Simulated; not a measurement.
# SLu, PBE: a self-consistent calculation at fixed positions

Program: an electronic-structure code (development build), plane waves with its own PAW datasets. The cell is a known structure type with other elements put in, at an estimated volume. It was generated, and needn't be a real material.

## Input

Lengths are in Å, energies in eV and positions fractional. Keys for the starting density, mixing and convergence are left out.

```yaml
crystal:
  lattice:
    - [0.0, 2.727143, 2.727143]
    - [2.727143, 0.0, 2.727143]
    - [2.727143, 2.727143, 0.0]
  atoms:
    - { symbol: S, position: [0.5, 0.5, 0.5] }
    - { symbol: Lu, position: [0.0, 0.0, 0.0] }
kpoints:
  mp_grid: { grid: [6, 6, 6], shift: [0.0, 0.0, 0.0] }
magnetization:
  spin_polarized: false
scf:
  occupations: { method: gaussian, width: 0.0959 }
  lower_state_search: "off"
hamiltonian:
  pseudopotentials: { kind: paw }
  xc: pbe
basis:
  ecutwfc: 420
```

## Result

- Free energy: -15638.1249 eV per cell, -7819.0625 eV per atom (its zero depends on the PAW datasets)
- Energy extrapolated to zero smearing: -15638.1241 eV per cell
- Valence electrons: 31
- k-points at the start of the run: 16
- Spin: not polarised

Electrons near each atom are the smooth valence density's integral over a sphere (radii in Å: S 1.32, Lu 1.40). The spheres may overlap, only waves up to 11 Å⁻¹ are summed, and the values aren't ionic charges.

| Atom | Electrons |
|---|---|
| S 1 | 5.52 |
| Lu 2 | 22.96 |

Long-wave Fourier components of the smooth valence density, as its integral over the cell times exp(-iG·r), in electrons:

| h k l | d, Å | Re | Im |
|---|---|---|---|
| 0 0 1 | 3.149 | 14.8 | 0.00 |
| 0 1 0 | 3.149 | 14.8 | 0.00 |
| 1 0 0 | 3.149 | 14.8 | 0.00 |
| 1 1 1 | 3.149 | 14.8 | 0.00 |
| 0 1 1 | 2.727 | 18.4 | 0.00 |
| 1 0 1 | 2.727 | 18.4 | 0.00 |
| 1 1 0 | 2.727 | 18.4 | 0.00 |
| 0 1 -1 | 1.928 | 12.7 | 0.00 |
| 1 0 -1 | 1.928 | 12.7 | 0.00 |
| 1 1 2 | 1.928 | 12.7 | 0.00 |
| 1 2 1 | 1.928 | 12.7 | 0.00 |
| 1 -1 0 | 1.928 | 12.7 | 0.00 |
| 2 1 1 | 1.928 | 12.7 | 0.00 |
| 0 1 2 | 1.645 | 9.76 | 0.00 |

This state isn't known to be the ground state.
